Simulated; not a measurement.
# Si2Hf2Pt8, r2SCAN: a self-consistent calculation at fixed positions

Program: an electronic-structure code (development build), plane waves with its own PAW datasets. The cell is a known structure type with other elements put in, then strained and with its atoms displaced. It was generated, and needn't be a real material.

## Input

Lengths are in Å, energies in eV and positions fractional. Keys for the starting density, mixing and convergence are left out.

```yaml
crystal:
  lattice:
    - [0.018785, 5.424761, 0.042209]
    - [5.398391, 0.018785, -0.023784]
    - [2.734262, 2.676209, -5.819402]
  atoms:
    - { symbol: Si, position: [0.000685, 0.996522, 0.999611] }
    - { symbol: Si, position: [0.737457, 0.244582, 0.498481] }
    - { symbol: Hf, position: [0.503786, 0.498971, 0.994978] }
    - { symbol: Hf, position: [0.244822, 0.752325, 0.501795] }
    - { symbol: Pt, position: [0.254589, 0.35266, 0.834619] }
    - { symbol: Pt, position: [0.10082, 0.164698, 0.328005] }
    - { symbol: Pt, position: [0.917469, 0.81378, 0.828994] }
    - { symbol: Pt, position: [0.577145, 0.514681, 0.324842] }
    - { symbol: Pt, position: [0.48985, 0.906409, 0.669129] }
    - { symbol: Pt, position: [0.651317, 0.095547, 0.166424] }
    - { symbol: Pt, position: [0.837565, 0.436384, 0.670369] }
    - { symbol: Pt, position: [0.185817, 0.741259, 0.163593] }
kpoints:
  mp_grid: { grid: [4, 4, 3], shift: [0.0, 0.0, 0.0] }
magnetization:
  spin_polarized: false
scf:
  occupations: { method: gaussian, width: 0.0844 }
  lower_state_search: "off"
hamiltonian:
  pseudopotentials: { kind: paw }
  xc: r2scan
basis:
  ecutwfc: 500
```

## Result

- Free energy: -133026.5945 eV per cell, -11085.5495 eV per atom (its zero depends on the PAW datasets)
- Energy extrapolated to zero smearing: -133026.5900 eV per cell
- Valence electrons: 204
- k-points at the start of the run: 26
- Spin: not polarised

Electrons near each atom are the smooth valence density's integral over a sphere (radii in Å: Si 1.40, Hf 1.40, Pt 1.40). The spheres may overlap, only waves up to 11 Å⁻¹ are summed, and the values aren't ionic charges.

| Atom | Electrons |
|---|---|
| Si 1 | 7.23 |
| Si 2 | 7.38 |
| Hf 3 | 25.46 |
| Hf 4 | 25.35 |
| Pt 5 | 17.72 |
| Pt 6 | 17.68 |
| Pt 7 | 17.74 |
| Pt 8 | 17.73 |
| Pt 9 | 17.79 |
| Pt 10 | 17.71 |
| Pt 11 | 17.66 |
| Pt 12 | 17.73 |

Long-wave Fourier components of the smooth valence density, as its integral over the cell times exp(-iG·r), in electrons:

| h k l | d, Å | Re | Im |
|---|---|---|---|
| 0 0 1 | 5.828 | 1.72 | 0.93 |
| 1 0 0 | 4.947 | -17.5 | -18.2 |
| 0 1 1 | 4.915 | -21.0 | -19.3 |
| 1 0 1 | 4.889 | -18.1 | 18.1 |
| 0 1 0 | 4.882 | -19.2 | 18.6 |
| 1 1 1 | 3.840 | -0.08 | -0.21 |
| 1 -1 0 | 3.813 | -1.31 | -3.01 |
| 1 -1 -1 | 3.216 | 35.4 | 1.21 |
| 1 1 0 | 3.213 | 36.5 | -0.68 |
| 1 1 2 | 3.199 | 37.8 | 1.22 |
| 1 0 -1 | 3.182 | -5.74 | 3.82 |
| 0 1 2 | 3.167 | -2.73 | 2.57 |
| 1 -1 1 | 3.166 | 37.7 | 0.02 |
| 0 1 -1 | 3.140 | -4.46 | -4.53 |

This state isn't known to be the ground state.
